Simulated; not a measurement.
# RbBr, PBE: a self-consistent calculation at fixed positions

Program: an electronic-structure code (development build), plane waves with its own PAW datasets. The cell is a known structure type with other elements put in, at an estimated volume. It was generated, and needn't be a real material.

## Input

Lengths are in Å, energies in eV and positions fractional. Keys for the starting density, mixing and convergence are left out.

```yaml
crystal:
  lattice:
    - [0.0, 3.454886, 3.454886]
    - [3.454886, 0.0, 3.454886]
    - [3.454886, 3.454886, 0.0]
  atoms:
    - { symbol: Rb, position: [0.0, 0.0, 0.0] }
    - { symbol: Br, position: [0.5, 0.5, 0.5] }
kpoints:
  mp_grid: { grid: [5, 5, 5], shift: [0.0, 0.0, 0.0] }
magnetization:
  spin_polarized: false
scf:
  occupations: { method: fermi_dirac, width: 0.0709 }
  lower_state_search: "off"
hamiltonian:
  pseudopotentials: { kind: paw }
  xc: pbe
basis:
  ecutwfc: 420
```

## Result

- Free energy: -6054.0633 eV per cell, -3027.0317 eV per atom (its zero depends on the PAW datasets)
- Energy extrapolated to zero smearing: -6054.0633 eV per cell
- Valence electrons: 16
- k-points at the start of the run: 10
- Spin: not polarised

Electrons near each atom are the smooth valence density's integral over a sphere (radii in Å: Rb 1.40, Br 1.40). The spheres may overlap, only waves up to 11 Å⁻¹ are summed, and the values aren't ionic charges.

| Atom | Electrons |
|---|---|
| Rb 1 | 7.46 |
| Br 2 | 6.10 |

Long-wave Fourier components of the smooth valence density, as its integral over the cell times exp(-iG·r), in electrons:

| h k l | d, Å | Re | Im |
|---|---|---|---|
| 0 0 1 | 3.989 | 1.19 | 0.00 |
| 0 1 0 | 3.989 | 1.19 | 0.00 |
| 1 0 0 | 3.989 | 1.19 | 0.00 |
| 1 1 1 | 3.989 | 1.19 | 0.00 |
| 0 1 1 | 3.455 | 8.59 | 0.00 |
| 1 0 1 | 3.455 | 8.59 | 0.00 |
| 1 1 0 | 3.455 | 8.59 | 0.00 |
| 0 1 -1 | 2.443 | 4.73 | 0.00 |
| 1 0 -1 | 2.443 | 4.73 | 0.00 |
| 1 1 2 | 2.443 | 4.73 | 0.00 |
| 1 2 1 | 2.443 | 4.73 | 0.00 |
| 1 -1 0 | 2.443 | 4.73 | 0.00 |
| 2 1 1 | 2.443 | 4.73 | 0.00 |
| 0 1 2 | 2.083 | 1.19 | 0.00 |

This state isn't known to be the ground state.
